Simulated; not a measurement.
# SmCdRhMn3N, PBE: a self-consistent calculation at fixed positions

Program: an electronic-structure code (development build), plane waves with its own PAW datasets. The cell is a stack of two films. It was generated, and needn't be a real material.

## Input

Lengths are in Å, energies in eV and positions fractional. Keys for the starting density, mixing and convergence are left out.

```yaml
crystal:
  lattice:
    - [3.960937, -0.09546, 0.136733]
    - [0.09546, -3.872186, -0.160906]
    - [0.299988, 0.353023, 8.420053]
  atoms:
    - { symbol: Sm, position: [0.728134, 0.95871, 0.128449] }
    - { symbol: Cd, position: [0.261066, 0.477305, 0.341716] }
    - { symbol: Rh, position: [0.563221, 0.476516, 0.841599] }
    - { symbol: Mn, position: [0.096538, 0.968286, 0.823214] }
    - { symbol: Mn, position: [0.050851, 0.477721, 0.590142] }
    - { symbol: Mn, position: [0.549434, 0.921668, 0.589861] }
    - { symbol: "N", position: [0.033608, 0.937964, 0.577284] }
kpoints:
  mp_grid: { grid: [5, 5, 2], shift: [0.5, 0.5, 0.0] }
magnetization:
  spin_polarized: false
scf:
  occupations: { method: fermi_dirac }
  lower_state_search: "off"
hamiltonian:
  pseudopotentials: { kind: paw }
  xc: pbe
basis:
  ecutwfc: 420
```

## Result

- Free energy: -34974.5522 eV per cell, -4996.3646 eV per atom (its zero depends on the PAW datasets)
- Energy extrapolated to zero smearing: -34973.9930 eV per cell
- Valence electrons: 103
- k-points at the start of the run: 26
- Spin: not polarised

Electrons near each atom are the smooth valence density's integral over a sphere (radii in Å: Sm 1.40, Cd 1.40, Rh 1.40, Mn 1.40, N 1.02). The spheres may overlap, only waves up to 11 Å⁻¹ are summed, and the values aren't ionic charges.

| Atom | Electrons |
|---|---|
| Sm 1 | 13.67 |
| Cd 2 | 18.99 |
| Rh 3 | 16.01 |
| Mn 4 | 14.42 |
| Mn 5 | 15.29 |
| Mn 6 | 14.73 |
| N 7 | 5.00 |

Long-wave Fourier components of the smooth valence density, as its integral over the cell times exp(-iG·r), in electrons:

| h k l | d, Å | Re | Im |
|---|---|---|---|
| 0 0 1 | 8.382 | -13.4 | 17.3 |
| 0 0 2 | 4.191 | -7.00 | -0.11 |
| 1 0 0 | 3.949 | -0.86 | -7.71 |
| 0 1 0 | 3.858 | -3.89 | 6.43 |
| 1 0 1 | 3.678 | -8.67 | 18.3 |
| 0 1 -1 | 3.625 | 14.5 | -7.77 |
| 1 0 -1 | 3.476 | -2.39 | 12.6 |
| 0 1 1 | 3.396 | 7.73 | 4.76 |
| 1 0 2 | 2.985 | 22.1 | 2.10 |
| 0 1 -2 | 2.968 | -3.50 | 25.5 |
| 1 1 0 | 2.836 | -1.72 | 14.6 |
| 0 0 3 | 2.794 | -10.8 | 15.1 |
| 1 0 -2 | 2.775 | -18.8 | 10.4 |
| 0 1 2 | 2.724 | 11.3 | -19.3 |

This state isn't known to be the ground state.
